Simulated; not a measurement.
# ZnNiCu2, r2SCAN: a self-consistent calculation at fixed positions

Program: an electronic-structure code (development build), plane waves with its own PAW datasets. The cell is a slab in vacuum. It was generated, and needn't be a real material.

## Input

Lengths are in Å, energies in eV and positions fractional. Keys for the starting density, mixing and convergence are left out.

```yaml
crystal:
  lattice:
    - [3.437725, 0.0, 0.0]
    - [-0.045388, 3.520886, 0.0]
    - [0.0, 0.0, 18.82697538]
  atoms:
    - { symbol: Zn, position: [0.982087, 0.527027, 0.54591425] }
    - { symbol: Ni, position: [0.986338, 0.998008, 0.45147985], spin: 2.0 }
    - { symbol: Cu, position: [0.48077, 0.039745, 0.54852015], spin: 1.0 }
    - { symbol: Cu, position: [0.519774, 0.525935, 0.45352573], spin: 1.0 }
kpoints:
  mp_grid: { grid: [5, 5, 1], shift: [0.0, 0.5, 0.0] }
magnetization:
  spin_polarized: true
scf:
  occupations: { method: fermi_dirac, width: 0.0137 }
hamiltonian:
  pseudopotentials: { kind: paw }
  xc: r2scan
efield:
  axis: 3
  dipole_correction: true
basis:
  ecutwfc: 500
```

## Result

- Free energy: -22430.7916 eV per cell, -5607.6979 eV per atom (its zero depends on the PAW datasets)
- Energy extrapolated to zero smearing: -22430.7910 eV per cell
- Valence electrons: 68
- k-points at the start of the run: 13
- Spin: collinear
- Total spin moment of the cell: about 0.2 μB

Electrons near each atom are the smooth valence density's integral over a sphere (radii in Å: Zn 1.40, Ni 1.38, Cu 1.40). The spheres may overlap, only waves up to 11 Å⁻¹ are summed, and the values aren't ionic charges. The spin moments are the program's own, from other spheres that don't overlap.

| Atom | Electrons | Spin moment, μB |
|---|---|---|
| Zn 1 | 11.58 | 0.00 |
| Ni 2 | 17.68 | 0.15 |
| Cu 3 | 18.71 | 0.00 |
| Cu 4 | 18.76 | 0.01 |

Long-wave Fourier components of the smooth valence density, as its integral over the cell times exp(-iG·r), in electrons:

| h k l | d, Å | Re | Im |
|---|---|---|---|
| 0 0 1 | 18.827 | -64.4 | -1.76 |
| 0 0 2 | 9.414 | 54.4 | 3.34 |
| 0 0 3 | 6.276 | -39.5 | -4.58 |
| 0 0 4 | 4.707 | 22.2 | 5.33 |
| 0 0 5 | 3.765 | -4.63 | -5.55 |
| 0 1 0 | 3.521 | 5.32 | 0.41 |
| 0 1 1 | 3.461 | -3.47 | 1.59 |
| 0 1 -1 | 3.461 | -6.46 | -2.40 |
| 1 0 0 | 3.437 | -7.19 | 2.32 |
| 1 0 1 | 3.381 | 8.03 | -4.13 |
| 1 0 -1 | 3.381 | 5.66 | -0.30 |
| 0 1 2 | 3.298 | 1.13 | -3.39 |
| 0 1 -2 | 3.298 | 6.73 | 4.17 |
| 1 0 2 | 3.229 | -8.08 | 5.47 |

This state isn't known to be the ground state.
